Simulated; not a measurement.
# Lu2As2O7, a composed functional: a self-consistent calculation at fixed positions

Program: an electronic-structure code (development build), plane waves with its own PAW datasets. The cell is a known structure type with other elements put in, then strained and with its atoms displaced. It was generated, and needn't be a real material.

## Input

Lengths are in Å, energies in eV and positions fractional. Keys for the starting density, mixing and convergence are left out.

```yaml
crystal:
  lattice:
    - [3.816013, 4.407169, 0.015924]
    - [3.732409, -4.335473, 0.006353]
    - [1.773068, 0.011697, -4.879978]
  atoms:
    - { symbol: Lu, position: [0.335642, 0.688577, 0.509716] }
    - { symbol: Lu, position: [0.694149, 0.312087, 0.500345] }
    - { symbol: As, position: [0.225254, 0.191083, 0.113013] }
    - { symbol: As, position: [0.805887, 0.777064, 0.909691] }
    - { symbol: O, position: [0.998674, 0.995289, 0.983017] }
    - { symbol: O, position: [0.390445, 0.407162, 0.755419] }
    - { symbol: O, position: [0.622473, 0.614743, 0.239796] }
    - { symbol: O, position: [0.371149, 0.074878, 0.296915] }
    - { symbol: O, position: [0.927651, 0.611171, 0.715347] }
    - { symbol: O, position: [0.575433, 0.94304, 0.694071] }
    - { symbol: O, position: [0.033982, 0.386836, 0.336219] }
kpoints:
  mp_grid: { grid: [3, 4, 4], shift: [0.0, 0.0, 0.0] }
magnetization:
  spin_polarized: false
scf:
  occupations: { method: gaussian, width: 0.1446 }
  lower_state_search: "off"
hamiltonian:
  pseudopotentials: { kind: paw }
  xc: { exchange: r2scan, correlation: pbesol }
basis:
  ecutwfc: 500
```

## Result

- Free energy: -43244.3476 eV per cell, -3931.3043 eV per atom (its zero depends on the PAW datasets)
- Energy extrapolated to zero smearing: -43244.3476 eV per cell
- Valence electrons: 122
- k-points at the start of the run: 26
- Spin: not polarised

Electrons near each atom are the smooth valence density's integral over a sphere (radii in Å: Lu 1.40, As 1.40, O 0.95). The spheres may overlap, only waves up to 11 Å⁻¹ are summed, and the values aren't ionic charges.

| Atom | Electrons |
|---|---|
| Lu 1 | 23.23 |
| Lu 2 | 23.42 |
| As 3 | 15.68 |
| As 4 | 15.82 |
| O 5 | 5.79 |
| O 6 | 5.87 |
| O 7 | 5.90 |
| O 8 | 6.06 |
| O 9 | 5.86 |
| O 10 | 5.69 |
| O 11 | 5.76 |

Long-wave Fourier components of the smooth valence density, as its integral over the cell times exp(-iG·r), in electrons:

| h k l | d, Å | Re | Im |
|---|---|---|---|
| 1 0 0 | 5.563 | -13.3 | 1.25 |
| 0 1 0 | 5.462 | -11.2 | 0.75 |
| 0 0 1 | 4.885 | -23.9 | 1.16 |
| 1 -1 0 | 4.371 | 1.48 | -3.54 |
| 1 0 1 | 4.272 | 11.4 | -1.03 |
| 0 1 1 | 4.234 | 6.54 | 0.51 |
| 1 1 0 | 3.551 | 6.38 | -5.96 |
| 1 1 1 | 3.489 | -61.7 | 7.90 |
| 1 0 -1 | 3.268 | 36.0 | -0.39 |
| 1 -1 -1 | 3.261 | 51.0 | -3.95 |
| 1 -1 1 | 3.254 | 46.6 | -8.73 |
| 0 1 -1 | 3.244 | 38.3 | 4.63 |
| 2 0 0 | 2.781 | -22.1 | 9.43 |
| 2 0 1 | 2.749 | -3.36 | 3.51 |

This state isn't known to be the ground state.
